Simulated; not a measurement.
# PGeO3, HSE06: a self-consistent calculation at fixed positions

Program: an electronic-structure code (development build), plane waves with its own PAW datasets. The cell is a known structure type with other elements put in, then strained and with its atoms displaced. It was generated, and needn't be a real material.

## Input

Lengths are in Å, energies in eV and positions fractional. Keys for the starting density, mixing and convergence are left out.

```yaml
crystal:
  lattice:
    - [3.53024, 0.030897, 0.078807]
    - [0.030897, 3.379374, -0.026446]
    - [0.078807, -0.026446, 3.528887]
  atoms:
    - { symbol: P, position: [0.043749, 0.047042, 0.045184] }
    - { symbol: Ge, position: [0.54638, 0.495925, 0.491723] }
    - { symbol: O, position: [0.017119, 0.478003, 0.468034] }
    - { symbol: O, position: [0.499096, 0.005886, 0.484501] }
    - { symbol: O, position: [0.470253, 0.490334, 0.099147] }
kpoints:
  mp_grid: { grid: [3, 4, 3], shift: [0, 0, 0] }
magnetization:
  spin_polarized: false
scf:
  occupations: { method: fermi_dirac }
hamiltonian:
  pseudopotentials: { kind: paw }
  xc: hse06
basis:
  ecutwfc: 420
```

## Result

The hybrid ran on the mesh above. Its free energy and density were then corrected to a 5×5×5 mesh, by adding the change that a PBE run showed between the two meshes.

- Free energy: -6741.4285 eV per cell, -1348.2857 eV per atom (its zero depends on the PAW datasets)
- Valence electrons: 37
- k-points at the start of the run: 19
- Spin: not polarised

Electrons near each atom are the smooth valence density's integral over a sphere (radii in Å: P 1.39, Ge 1.40, O 0.95). The spheres may overlap, only waves up to 11 Å⁻¹ are summed, and the values aren't ionic charges.

| Atom | Electrons |
|---|---|
| P 1 | 4.20 |
| Ge 2 | 17.90 |
| O 3 | 5.99 |
| O 4 | 6.05 |
| O 5 | 6.26 |

Long-wave Fourier components of the smooth valence density, as its integral over the cell times exp(-iG·r), in electrons:

| h k l | d, Å | Re | Im |
|---|---|---|---|
| 1 0 0 | 3.527 | -12.6 | 0.98 |
| 0 0 1 | 3.526 | -13.8 | -5.45 |
| 0 1 0 | 3.379 | -12.9 | -1.95 |
| 1 0 1 | 2.551 | 5.64 | -0.76 |
| 1 1 0 | 2.463 | 5.06 | -1.75 |
| 0 1 -1 | 2.459 | 6.23 | -2.47 |
| 1 0 -1 | 2.439 | 6.32 | -4.90 |
| 0 1 1 | 2.420 | 5.68 | 3.37 |
| 1 -1 0 | 2.418 | 5.07 | -1.39 |
| 1 1 1 | 2.038 | 2.31 | 1.05 |
| 1 -1 1 | 2.034 | 2.14 | 0.64 |
| 1 1 -1 | 2.001 | 1.41 | 3.77 |
| 1 -1 -1 | 1.956 | 1.48 | 3.34 |
| 2 0 0 | 1.764 | 13.1 | -3.23 |

This state isn't known to be the ground state.
